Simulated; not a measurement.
# F6Li2Nd, PBE: a self-consistent calculation at fixed positions

Program: an electronic-structure code (development build), plane waves with its own PAW datasets. The cell is disordered. It was generated, and needn't be a real material.

## Input

Lengths are in Å, energies in eV and positions fractional. Keys for the starting density, mixing and convergence are left out.

```yaml
crystal:
  lattice:
    - [5.155448, 0.656675, -0.052028]
    - [-0.411153, 5.264242, 0.440879]
    - [-0.345503, 0.505693, 4.404223]
  atoms:
    - { symbol: F, position: [0.955446, 0.880715, 0.062415] }
    - { symbol: F, position: [0.239123, 0.916993, 0.242737] }
    - { symbol: F, position: [0.781319, 0.028684, 0.736754] }
    - { symbol: F, position: [0.219495, 0.473791, 0.327884] }
    - { symbol: F, position: [0.241484, 0.362743, 0.72701] }
    - { symbol: F, position: [0.506737, 0.252071, 0.530434] }
    - { symbol: Li, position: [0.647726, 0.856035, 0.375465] }
    - { symbol: Li, position: [0.259922, 0.818105, 0.756156] }
    - { symbol: Nd, position: [0.760335, 0.424906, 0.005891] }
kpoints:
  mp_grid: { grid: [4, 4, 4], shift: [0.5, 0.5, 0.0] }
magnetization:
  spin_polarized: false
scf:
  occupations: { method: fermi_dirac }
  lower_state_search: "off"
hamiltonian:
  pseudopotentials: { kind: paw }
  xc: pbe
basis:
  ecutwfc: 420
```

## Result

- Free energy: -12582.7336 eV per cell, -1398.0815 eV per atom (its zero depends on the PAW datasets)
- Energy extrapolated to zero smearing: -12582.3259 eV per cell
- Valence electrons: 62
- k-points at the start of the run: 32
- Spin: not polarised

Electrons near each atom are the smooth valence density's integral over a sphere (radii in Å: F 0.96, Li 1.40, Nd 1.40). The spheres may overlap, only waves up to 11 Å⁻¹ are summed, and the values aren't ionic charges.

| Atom | Electrons |
|---|---|
| F 1 | 6.70 |
| F 2 | 6.68 |
| F 3 | 6.68 |
| F 4 | 6.63 |
| F 5 | 6.65 |
| F 6 | 6.64 |
| Li 7 | 2.69 |
| Li 8 | 2.44 |
| Nd 9 | 11.34 |

Long-wave Fourier components of the smooth valence density, as its integral over the cell times exp(-iG·r), in electrons:

| h k l | d, Å | Re | Im |
|---|---|---|---|
| 0 1 0 | 5.179 | -0.76 | -6.90 |
| 1 0 0 | 5.173 | 2.20 | -1.49 |
| 0 0 1 | 4.340 | 3.30 | -0.42 |
| 1 1 0 | 3.783 | 5.03 | 12.6 |
| 0 1 1 | 3.725 | 8.55 | 6.75 |
| 1 -1 0 | 3.549 | 1.22 | -3.58 |
| 1 0 -1 | 3.472 | 18.6 | 12.9 |
| 1 0 1 | 3.195 | 4.30 | 7.41 |
| 1 -1 -1 | 3.061 | 7.97 | -10.6 |
| 0 1 -1 | 3.034 | -9.22 | 5.50 |
| 1 1 1 | 2.986 | 0.56 | -12.4 |
| 1 1 -1 | 2.734 | 13.6 | -8.05 |
| 0 2 0 | 2.590 | 8.32 | 21.5 |
| 2 0 0 | 2.587 | -17.6 | 0.27 |

This state isn't known to be the ground state.
